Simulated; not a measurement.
# Yb2Cs2Se6Zn2, r2SCAN: a self-consistent calculation at fixed positions

Program: an electronic-structure code (development build), plane waves with its own PAW datasets. The cell is strained, with displaced atoms. It was generated, and needn't be a real material.

## Input

Lengths are in Å, energies in eV and positions fractional. Keys for the starting density, mixing and convergence are left out.

```yaml
crystal:
  lattice:
    - [4.074088, -0.011991, 0.015502]
    - [2.060211, -7.896325, 0.024582]
    - [-0.041006, 0.023044, -10.768101]
  atoms:
    - { symbol: Yb, position: [0.96624, 0.995112, 0.003256] }
    - { symbol: Yb, position: [0.043113, 0.011062, 0.497648] }
    - { symbol: Cs, position: [0.722969, 0.529264, 0.750986] }
    - { symbol: Cs, position: [0.249388, 0.475296, 0.245754] }
    - { symbol: Se, position: [0.393587, 0.256023, 0.948925] }
    - { symbol: Se, position: [0.621346, 0.737246, 0.453893] }
    - { symbol: Se, position: [0.547729, 0.768973, 0.042931] }
    - { symbol: Se, position: [0.393388, 0.233936, 0.55349] }
    - { symbol: Se, position: [0.045142, 0.873232, 0.761857] }
    - { symbol: Se, position: [0.896073, 0.118202, 0.232737] }
    - { symbol: Zn, position: [0.442119, 0.095609, 0.739875] }
    - { symbol: Zn, position: [0.54789, 0.903253, 0.264302] }
kpoints:
  mp_grid: { grid: [5, 3, 2], shift: [0.0, 0.0, 0.5] }
magnetization:
  spin_polarized: false
scf:
  occupations: { method: fermi_dirac, width: 0.0604 }
  lower_state_search: standard
hamiltonian:
  pseudopotentials: { kind: paw }
  xc: r2scan
basis:
  ecutwfc: 500
```

## Result

- Free energy: -78520.1926 eV per cell, -6543.3494 eV per atom (its zero depends on the PAW datasets)
- Energy extrapolated to zero smearing: -78520.1140 eV per cell
- Valence electrons: 186
- k-points at the start of the run: 15
- Spin: not polarised

Electrons near each atom are the smooth valence density's integral over a sphere (radii in Å: Yb 1.40, Cs 1.40, Se 1.40, Zn 1.40). The spheres may overlap, only waves up to 11 Å⁻¹ are summed, and the values aren't ionic charges.

| Atom | Electrons |
|---|---|
| Yb 1 | 22.09 |
| Yb 2 | 21.99 |
| Cs 3 | 6.70 |
| Cs 4 | 6.69 |
| Se 5 | 15.03 |
| Se 6 | 15.04 |
| Se 7 | 15.11 |
| Se 8 | 15.21 |
| Se 9 | 15.08 |
| Se 10 | 15.14 |
| Zn 11 | 11.26 |
| Zn 12 | 11.18 |

Long-wave Fourier components of the smooth valence density, as its integral over the cell times exp(-iG·r), in electrons:

| h k l | d, Å | Re | Im |
|---|---|---|---|
| 0 0 1 | 10.768 | 1.51 | 0.73 |
| 0 1 0 | 7.890 | 71.5 | -0.05 |
| 0 1 -1 | 6.377 | -5.95 | 2.54 |
| 0 1 1 | 6.352 | 8.48 | 0.56 |
| 0 0 2 | 5.384 | 27.2 | -0.74 |
| 0 1 -2 | 4.456 | 21.4 | 2.78 |
| 0 1 2 | 4.439 | 9.71 | -3.00 |
| 1 1 0 | 3.950 | 10.9 | 0.55 |
| 0 2 0 | 3.945 | 3.43 | -2.22 |
| 1 0 0 | 3.939 | -1.38 | -0.79 |
| 1 1 -1 | 3.719 | 23.4 | 13.7 |
| 0 2 -1 | 3.709 | 3.50 | 14.1 |
| 1 0 -1 | 3.707 | -16.2 | 4.18 |
| 0 2 1 | 3.699 | -3.98 | 7.86 |

This state isn't known to be the ground state.
